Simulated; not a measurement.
# Ni2TbP2, a composed functional: a self-consistent calculation at fixed positions

Program: an electronic-structure code (development build), plane waves with its own PAW datasets. The cell matches entry 1539029 of the Crystallography Open Database, at 1.017 times its volume per atom.

## Input

Lengths are in Å, energies in eV and positions fractional. Keys for the starting density, mixing and convergence are left out.

```yaml
crystal:
  lattice:
    - [0.0, 3.890923, 0.0]
    - [3.890923, 0.0, 0.0]
    - [1.945462, 1.945462, -4.706656]
  atoms:
    - { symbol: Ni, position: [0.75, 0.25, 0.5] }
    - { symbol: Ni, position: [0.25, 0.75, 0.5] }
    - { symbol: Tb, position: [0.0, 0.0, 0.0] }
    - { symbol: P, position: [0.376, 0.376, 0.248] }
    - { symbol: P, position: [0.624, 0.624, 0.752] }
kpoints:
  mp_grid: { grid: [5, 5, 4], shift: [0.5, 0.5, 0.5] }
magnetization:
  spin_polarized: false
scf:
  occupations: { method: fermi_dirac }
  lower_state_search: "off"
hamiltonian:
  pseudopotentials: { kind: paw }
  xc: { exchange: rpw86, correlation: pbe }
basis:
  ecutwfc: 420
```

## Result

- Free energy: -23279.1529 eV per cell, -4655.8306 eV per atom (its zero depends on the PAW datasets)
- Energy extrapolated to zero smearing: -23278.8168 eV per cell
- Valence electrons: 65
- k-points at the start of the run: 30
- Spin: not polarised

Electrons near each atom are the smooth valence density's integral over a sphere (radii in Å: Ni 1.38, Tb 1.40, P 1.39). The spheres may overlap, only waves up to 11 Å⁻¹ are summed, and the values aren't ionic charges.

| Atom | Electrons |
|---|---|
| Ni 1 | 18.17 |
| Ni 2 | 18.17 |
| Tb 3 | 16.98 |
| P 4 | 5.01 |
| P 5 | 5.01 |

Long-wave Fourier components of the smooth valence density, as its integral over the cell times exp(-iG·r), in electrons:

| h k l | d, Å | Re | Im |
|---|---|---|---|
| 0 0 1 | 4.707 | -16.6 | 0.00 |
| 0 1 0 | 3.596 | 9.69 | 0.00 |
| 1 0 0 | 3.596 | 9.69 | 0.00 |
| 1 0 1 | 3.596 | 9.69 | 0.00 |
| 0 1 1 | 3.596 | 9.69 | 0.00 |
| 1 1 1 | 2.751 | -12.4 | 0.00 |
| 1 -1 0 | 2.751 | -12.4 | 0.00 |
| 0 1 2 | 2.442 | 11.1 | 0.00 |
| 0 1 -1 | 2.442 | 11.1 | 0.00 |
| 1 0 2 | 2.442 | 11.1 | 0.00 |
| 1 0 -1 | 2.442 | 11.1 | 0.00 |
| 1 1 0 | 2.375 | 33.3 | 0.00 |
| 1 1 2 | 2.375 | 33.3 | 0.00 |
| 1 -1 1 | 2.375 | 33.3 | 0.00 |

A later search on this cell and these settings reached a state 2.1 meV per atom lower, so the state above isn't the ground state.
